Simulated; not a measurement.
# Ni2SrSb2, r2SCAN: a self-consistent calculation at fixed positions

Program: an electronic-structure code (development build), plane waves with its own PAW datasets. The cell matches entry 1538260 of the Crystallography Open Database, at 1.029 times its volume per atom.

## Input

Lengths are in Å, energies in eV and positions fractional. Keys for the starting density, mixing and convergence are left out.

```yaml
crystal:
  lattice:
    - [0.0, 4.461674, 0.0]
    - [4.461674, 0.0, 0.0]
    - [2.230837, 2.230837, -5.389843]
  atoms:
    - { symbol: Ni, position: [0.75, 0.25, 0.5] }
    - { symbol: Ni, position: [0.25, 0.75, 0.5] }
    - { symbol: Sr, position: [0.0, 0.0, 0.0] }
    - { symbol: Sb, position: [0.375, 0.375, 0.25] }
    - { symbol: Sb, position: [0.625, 0.625, 0.75] }
kpoints:
  mp_grid: { grid: [5, 5, 4], shift: [0.5, 0.5, 0.5] }
magnetization:
  spin_polarized: false
scf:
  occupations: { method: fermi_dirac }
  lower_state_search: "off"
hamiltonian:
  pseudopotentials: { kind: paw }
  xc: r2scan
basis:
  ecutwfc: 500
```

## Result

- Free energy: -28246.4077 eV per cell, -5649.2815 eV per atom (its zero depends on the PAW datasets)
- Energy extrapolated to zero smearing: -28246.3584 eV per cell
- Valence electrons: 76
- k-points at the start of the run: 30
- Spin: not polarised

Electrons near each atom are the smooth valence density's integral over a sphere (radii in Å: Ni 1.38, Sr 1.40, Sb 1.40). The spheres may overlap, only waves up to 11 Å⁻¹ are summed, and the values aren't ionic charges.

| Atom | Electrons |
|---|---|
| Ni 1 | 17.61 |
| Ni 2 | 17.61 |
| Sr 3 | 8.00 |
| Sb 4 | 13.32 |
| Sb 5 | 13.32 |

Long-wave Fourier components of the smooth valence density, as the integral over the cell of the density times exp(-iG·r), in electrons:

| h k l | d, Å | Re | Im |
|---|---|---|---|
| 0 0 1 | 5.390 | -25.4 | 0.00 |
| 0 1 0 | 4.122 | -9.34 | 0.00 |
| 0 1 1 | 4.122 | -9.34 | 0.00 |
| 1 0 0 | 4.122 | -9.34 | 0.00 |
| 1 0 1 | 4.122 | -9.34 | 0.00 |
| 1 1 1 | 3.155 | -4.67 | 0.00 |
| 1 -1 0 | 3.155 | -4.67 | 0.00 |
| 0 1 2 | 2.799 | 16.0 | 0.00 |
| 0 1 -1 | 2.799 | 16.0 | 0.00 |
| 1 0 2 | 2.799 | 16.0 | 0.00 |
| 1 0 -1 | 2.799 | 16.0 | 0.00 |
| 1 1 0 | 2.723 | 30.1 | 0.00 |
| 1 1 2 | 2.723 | 30.1 | 0.00 |
| 1 -1 1 | 2.723 | 30.1 | 0.00 |

This state isn't known to be the ground state. Spin polarisation was switched off, and a magnetic state may lie much lower.
